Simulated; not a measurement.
# SrVBi3, PBE with spin-orbit coupling: a self-consistent calculation at fixed positions

Program: an electronic-structure code (development build), plane waves with its own PAW datasets. The cell is a known structure type with other elements put in, at an estimated volume. It was generated, and needn't be a real material.

## Input

Lengths are in Å, energies in eV and positions fractional. Keys for the starting density, mixing and convergence are left out.

```yaml
crystal:
  lattice:
    - [4.955869, 0.0, 0.0]
    - [0.0, 4.955869, 0.0]
    - [0.0, 0.0, 4.955869]
  atoms:
    - { symbol: Sr, position: [0.5, 0.5, 0.5] }
    - { symbol: V, position: [0.0, 0.0, 0.0] }
    - { symbol: Bi, position: [0.5, 0.0, 0.0] }
    - { symbol: Bi, position: [0.0, 0.5, 0.0] }
    - { symbol: Bi, position: [0.0, 0.0, 0.5] }
kpoints:
  mp_grid: { grid: [4, 4, 4], shift: [0.0, 0.0, 0.0] }
magnetization:
  noncollinear: true
  spin_orbit: true
scf:
  occupations: { method: fermi_dirac }
hamiltonian:
  pseudopotentials: { kind: paw_fr }
  xc: pbe
basis:
  ecutwfc: 420
```

## Result

- Free energy: -43770.6697 eV per cell, -8754.1339 eV per atom (its zero depends on the PAW datasets)
- Energy extrapolated to zero smearing: -43770.6003 eV per cell
- Valence electrons: 68
- k-points at the start of the run: 10
- Spin: spinor wavefunctions, with every site's spin moment under 0.01 μB

Electrons near each atom are the smooth valence density's integral over a sphere (radii in Å: Sr 1.40, V 1.40, Bi 1.40). The spheres may overlap, only waves up to 11 Å⁻¹ are summed, and the values aren't ionic charges.

| Atom | Electrons |
|---|---|
| Sr 1 | 8.08 |
| V 2 | 13.04 |
| Bi 3 | 13.19 |
| Bi 4 | 13.19 |
| Bi 5 | 13.19 |

Long-wave Fourier components of the smooth valence density, as its integral over the cell times exp(-iG·r), in electrons:

| h k l | d, Å | Re | Im |
|---|---|---|---|
| 0 0 1 | 4.956 | 15.4 | 0.00 |
| 0 1 0 | 4.956 | 15.4 | 0.00 |
| 1 0 0 | 4.956 | 15.4 | 0.00 |
| 0 1 1 | 3.504 | 5.53 | 0.00 |
| 0 1 -1 | 3.504 | 5.53 | 0.00 |
| 1 0 1 | 3.504 | 5.53 | 0.00 |
| 1 0 -1 | 3.504 | 5.53 | 0.00 |
| 1 1 0 | 3.504 | 5.53 | 0.00 |
| 1 -1 0 | 3.504 | 5.53 | 0.00 |
| 1 1 1 | 2.861 | -18.7 | 0.00 |
| 1 1 -1 | 2.861 | -18.7 | 0.00 |
| 1 -1 1 | 2.861 | -18.7 | 0.00 |
| 1 -1 -1 | 2.861 | -18.7 | 0.00 |
| 0 0 2 | 2.478 | 29.3 | 0.00 |

This state isn't known to be the ground state.
